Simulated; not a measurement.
# Zr2Zn4, a composed functional: a self-consistent calculation at fixed positions

Program: an electronic-structure code (development build), plane waves with its own PAW datasets. The cell is a known structure type with other elements put in, at an estimated volume. It was generated, and needn't be a real material.

## Input

Lengths are in Å, energies in eV and positions fractional. Keys for the starting density, mixing and convergence are left out.

```yaml
crystal:
  lattice:
    - [0.0, 3.594174, 3.594174]
    - [3.594174, 0.0, 3.594174]
    - [3.594174, 3.594174, 0.0]
  atoms:
    - { symbol: Zr, position: [0.0, 0.0, 0.0] }
    - { symbol: Zr, position: [0.25, 0.25, 0.25] }
    - { symbol: Zn, position: [0.625, 0.625, 0.625] }
    - { symbol: Zn, position: [0.125, 0.625, 0.625] }
    - { symbol: Zn, position: [0.625, 0.625, 0.125] }
    - { symbol: Zn, position: [0.625, 0.125, 0.625] }
kpoints:
  mp_grid: { grid: [4, 4, 4], shift: [0.0, 0.0, 0.0] }
magnetization:
  spin_polarized: false
scf:
  occupations: { method: cold, width: 0.0287 }
  lower_state_search: "off"
hamiltonian:
  pseudopotentials: { kind: paw }
  xc:
    exchange: { pbe: { weight: 1.0, kappa: 0.736, mu: 0.2581 } }
    correlation: pbe
basis:
  ecutwfc: 420
```

## Result

- Free energy: -21750.5870 eV per cell, -3625.0978 eV per atom (its zero depends on the PAW datasets)
- Energy extrapolated to zero smearing: -21750.5863 eV per cell
- Valence electrons: 72
- k-points at the start of the run: 8
- Spin: not polarised

Electrons near each atom are the smooth valence density's integral over a sphere (radii in Å: Zr 1.40, Zn 1.40). The spheres may overlap, only waves up to 11 Å⁻¹ are summed, and the values aren't ionic charges.

| Atom | Electrons |
|---|---|
| Zr 1 | 10.09 |
| Zr 2 | 10.09 |
| Zn 3 | 11.70 |
| Zn 4 | 11.70 |
| Zn 5 | 11.70 |
| Zn 6 | 11.70 |

Long-wave Fourier components of the smooth valence density, as its integral over the cell times exp(-iG·r), in electrons:

| h k l | d, Å | Re | Im |
|---|---|---|---|
| 0 1 0 | 4.150 | -5.79 | 5.79 |
| 1 0 0 | 4.150 | -5.79 | 5.79 |
| 1 1 1 | 4.150 | -5.79 | -5.79 |
| 0 0 1 | 4.150 | -5.79 | 5.79 |
| 1 -1 0 | 2.542 | 9.40 | 0.00 |
| 1 2 1 | 2.542 | 9.40 | 0.00 |
| 2 1 1 | 2.542 | 9.40 | 0.00 |
| 0 1 -1 | 2.542 | 9.40 | 0.00 |
| 1 0 -1 | 2.542 | 9.40 | 0.00 |
| 1 1 2 | 2.542 | 9.40 | 0.00 |
| 0 2 1 | 2.167 | 13.3 | 13.3 |
| 2 0 1 | 2.167 | 13.3 | 13.3 |
| 2 2 1 | 2.167 | 13.3 | -13.3 |
| 1 1 -1 | 2.167 | 13.3 | -13.3 |

This state isn't known to be the ground state.
